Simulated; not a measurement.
# O6B2Tl6S, r2SCAN: a self-consistent calculation at fixed positions

Program: an electronic-structure code (development build), plane waves with its own PAW datasets. The cell is a crystal's, with a point defect. It was generated, and needn't be a real material.

## Input

Lengths are in Å, energies in eV and positions fractional. Keys for the starting density, mixing and convergence are left out.

```yaml
crystal:
  lattice:
    - [9.57315, -0.048749, 0.018994]
    - [-4.828793, 8.655539, -0.035498]
    - [0.007731, -0.01222, 3.876005]
  atoms:
    - { symbol: O, position: [0.549718, 0.152617, 0.250725] }
    - { symbol: O, position: [0.409154, 0.559502, 0.731627] }
    - { symbol: O, position: [0.838087, 0.423612, 0.246544] }
    - { symbol: O, position: [0.44013, 0.855124, 0.757758] }
    - { symbol: O, position: [0.607425, 0.451775, 0.251986] }
    - { symbol: O, position: [0.148719, 0.573271, 0.763603] }
    - { symbol: B, position: [0.688481, 0.342497, 0.250658] }
    - { symbol: B, position: [0.343041, 0.679912, 0.731248] }
    - { symbol: Tl, position: [0.318152, 0.369111, 0.248686] }
    - { symbol: Tl, position: [0.958817, 0.305397, 0.744706] }
    - { symbol: Tl, position: [0.630235, 0.931202, 0.265768] }
    - { symbol: Tl, position: [0.710415, 0.651488, 0.723824] }
    - { symbol: Tl, position: [0.070013, 0.695236, 0.272767] }
    - { symbol: Tl, position: [0.361045, 0.069266, 0.73943] }
    - { symbol: S, position: [0.972679, 0.944858, 0.403827] }
kpoints:
  mp_grid: { grid: [2, 2, 5], shift: [0.0, 0.0, 0.0] }
magnetization:
  spin_polarized: false
scf:
  occupations: { method: fermi_dirac }
  lower_state_search: "off"
hamiltonian:
  pseudopotentials: { kind: paw }
  xc: r2scan
basis:
  ecutwfc: 500
```

## Result

- Free energy: -73380.4378 eV per cell, -4892.0292 eV per atom (its zero depends on the PAW datasets)
- Energy extrapolated to zero smearing: -73380.3137 eV per cell
- Valence electrons: 126
- k-points at the start of the run: 12
- Spin: not polarised

Electrons near each atom are the smooth valence density's integral over a sphere (radii in Å: O 0.95, B 1.15, Tl 1.40, S 1.32). The spheres may overlap, only waves up to 11 Å⁻¹ are summed, and the values aren't ionic charges.

| Atom | Electrons |
|---|---|
| O 1 | 5.58 |
| O 2 | 5.62 |
| O 3 | 5.93 |
| O 4 | 5.68 |
| O 5 | 5.62 |
| O 6 | 5.63 |
| B 7 | 4.34 |
| B 8 | 3.33 |
| Tl 9 | 11.16 |
| Tl 10 | 11.15 |
| Tl 11 | 11.15 |
| Tl 12 | 11.12 |
| Tl 13 | 11.15 |
| Tl 14 | 11.16 |
| S 15 | 4.94 |

Long-wave Fourier components of the smooth valence density, as its integral over the cell times exp(-iG·r), in electrons:

| h k l | d, Å | Re | Im |
|---|---|---|---|
| 0 1 0 | 8.631 | -13.3 | 3.06 |
| 1 -1 0 | 8.407 | -10.2 | -1.33 |
| 1 0 0 | 8.336 | -12.2 | -0.15 |
| 1 -2 0 | 4.953 | -8.82 | -1.68 |
| 1 1 0 | 4.910 | -14.5 | 1.71 |
| 2 -1 0 | 4.786 | -8.90 | 2.79 |
| 0 2 0 | 4.315 | 6.67 | 3.06 |
| 2 -2 0 | 4.204 | 3.84 | -1.30 |
| 2 0 0 | 4.168 | 6.74 | 1.37 |
| 0 0 1 | 3.876 | -7.28 | -2.24 |
| 0 1 -1 | 3.544 | 5.90 | -2.60 |
| 1 -1 1 | 3.529 | -16.0 | 0.24 |
| 0 1 1 | 3.528 | -10.3 | -3.28 |
| 1 0 1 | 3.515 | 9.61 | -1.11 |

This state isn't known to be the ground state.
